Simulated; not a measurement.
# TlCs2Se6Bi, r2SCAN: a self-consistent calculation at fixed positions

Program: an electronic-structure code (development build), plane waves with its own PAW datasets. The cell is a known structure type with other elements put in, at an estimated volume. It was generated, and needn't be a real material.

## Input

Lengths are in Å, energies in eV and positions fractional. Keys for the starting density, mixing and convergence are left out.

```yaml
crystal:
  lattice:
    - [0.0, 5.531965, 5.531965]
    - [5.531965, 0.0, 5.531965]
    - [5.531965, 5.531965, 0.0]
  atoms:
    - { symbol: Tl, position: [0.5, 0.5, 0.5] }
    - { symbol: Cs, position: [0.25, 0.25, 0.25] }
    - { symbol: Cs, position: [0.75, 0.75, 0.75] }
    - { symbol: Se, position: [0.77, 0.23, 0.23] }
    - { symbol: Se, position: [0.23, 0.77, 0.23] }
    - { symbol: Se, position: [0.23, 0.77, 0.77] }
    - { symbol: Se, position: [0.77, 0.23, 0.77] }
    - { symbol: Se, position: [0.23, 0.23, 0.77] }
    - { symbol: Se, position: [0.77, 0.77, 0.23] }
    - { symbol: Bi, position: [0.0, 0.0, 0.0] }
kpoints:
  mp_grid: { grid: [3, 3, 3], shift: [0.0, 0.0, 0.0] }
magnetization:
  spin_polarized: false
scf:
  occupations: { method: fermi_dirac }
  lower_state_search: "off"
hamiltonian:
  pseudopotentials: { kind: paw }
  xc: r2scan
basis:
  ecutwfc: 500
```

## Result

- Free energy: -68112.1660 eV per cell, -6811.2166 eV per atom (its zero depends on the PAW datasets)
- Energy extrapolated to zero smearing: -68112.0222 eV per cell
- Valence electrons: 142
- k-points at the start of the run: 4
- Spin: not polarised

Electrons near each atom are the smooth valence density's integral over a sphere (radii in Å: Tl 1.40, Cs 1.40, Se 1.40, Bi 1.40). The spheres may overlap, only waves up to 11 Å⁻¹ are summed, and the values aren't ionic charges.

| Atom | Electrons |
|---|---|
| Tl 1 | 11.12 |
| Cs 2 | 6.67 |
| Cs 3 | 6.67 |
| Se 4 | 14.96 |
| Se 5 | 14.96 |
| Se 6 | 14.96 |
| Se 7 | 14.96 |
| Se 8 | 14.96 |
| Se 9 | 14.96 |
| Bi 10 | 13.10 |

Long-wave Fourier components of the smooth valence density, as its integral over the cell times exp(-iG·r), in electrons:

| h k l | d, Å | Re | Im |
|---|---|---|---|
| 0 0 1 | 6.388 | 12.6 | 0.00 |
| 0 1 0 | 6.388 | 12.6 | 0.00 |
| 1 0 0 | 6.388 | 12.6 | 0.00 |
| 1 1 1 | 6.388 | 12.6 | 0.00 |
| 0 1 1 | 5.532 | 38.9 | 0.00 |
| 1 0 1 | 5.532 | 38.9 | 0.00 |
| 1 1 0 | 5.532 | 38.9 | 0.00 |
| 0 1 -1 | 3.912 | 3.82 | 0.00 |
| 1 0 -1 | 3.912 | 3.82 | 0.00 |
| 1 1 2 | 3.912 | 3.82 | 0.00 |
| 1 2 1 | 3.912 | 3.82 | 0.00 |
| 1 -1 0 | 3.912 | 3.82 | 0.00 |
| 2 1 1 | 3.912 | 3.82 | 0.00 |
| 0 1 2 | 3.336 | -1.74 | 0.00 |

This state isn't known to be the ground state.
